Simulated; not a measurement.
# AgCl6, PBEsol: a self-consistent calculation at fixed positions

Program: an electronic-structure code (development build), plane waves with its own PAW datasets. The system is an isolated atom, molecule or cluster in a periodic box.

## Input

Lengths are in Å, energies in eV and positions fractional. Keys for the starting density, mixing and convergence are left out.

```yaml
crystal:
  lattice:
    - [13.116562, 0.0, 0.0]
    - [0.0, 13.034258, 0.0]
    - [0.0, 0.0, 13.867181]
  atoms:
    - { symbol: Ag, position: [0.502339568, 0.498403436, 0.499083208] }
    - { symbol: Cl, position: [0.470089599, 0.47392176, 0.341680775] }
    - { symbol: Cl, position: [0.596840449, 0.636484944, 0.460974629] }
    - { symbol: Cl, position: [0.529817666, 0.524518589, 0.658319225] }
    - { symbol: Cl, position: [0.398758137, 0.363515056, 0.535667243] }
    - { symbol: Cl, position: [0.638765936, 0.398210767, 0.49147231] }
    - { symbol: Cl, position: [0.361234064, 0.599840036, 0.511430545] }
kpoints:
  mp_grid: { grid: [1, 1, 1], shift: [0.0, 0.0, 0.0] }
magnetization:
  spin_polarized: false
scf:
  occupations: { method: fermi_dirac, width: 0.0248 }
  lower_state_search: "off"
hamiltonian:
  pseudopotentials: { kind: paw }
  xc: pbesol
basis:
  ecutwfc: 420
```

## Result

- Free energy: -13884.8702 eV per cell, -1983.5529 eV per atom (its zero depends on the PAW datasets)
- Energy extrapolated to zero smearing: -13884.8366 eV per cell
- Valence electrons: 61
- k-points at the start of the run: 1
- Spin: not polarised

Electrons near each atom are the smooth valence density's integral over a sphere (radii in Å: Ag 1.40, Cl 1.28). The spheres may overlap, only waves up to 11 Å⁻¹ are summed, and the values aren't ionic charges.

| Atom | Electrons |
|---|---|
| Ag 1 | 18.72 |
| Cl 2 | 6.10 |
| Cl 3 | 6.10 |
| Cl 4 | 6.09 |
| Cl 5 | 6.08 |
| Cl 6 | 6.12 |
| Cl 7 | 6.08 |

Long-wave Fourier components of the smooth valence density, as its integral over the cell times exp(-iG·r), in electrons:

| h k l | d, Å | Re | Im |
|---|---|---|---|
| 0 0 1 | 13.867 | -52.6 | -0.12 |
| 1 0 0 | 13.117 | -51.4 | 0.12 |
| 0 1 0 | 13.034 | -51.4 | -0.32 |
| 1 0 1 | 9.529 | 44.0 | 0.05 |
| 1 0 -1 | 9.529 | 43.3 | -0.26 |
| 0 1 1 | 9.497 | 43.9 | 0.39 |
| 0 1 -1 | 9.497 | 43.7 | 0.22 |
| 1 1 0 | 9.246 | 43.9 | 0.07 |
| 1 -1 0 | 9.246 | 44.3 | -0.34 |
| 1 1 1 | 7.693 | -36.8 | -0.10 |
| 1 1 -1 | 7.693 | -37.7 | -0.04 |
| 1 -1 1 | 7.693 | -36.9 | 0.12 |
| 1 -1 -1 | 7.693 | -37.2 | 0.53 |
| 0 0 2 | 6.934 | 35.2 | 0.21 |

This state isn't known to be the ground state.
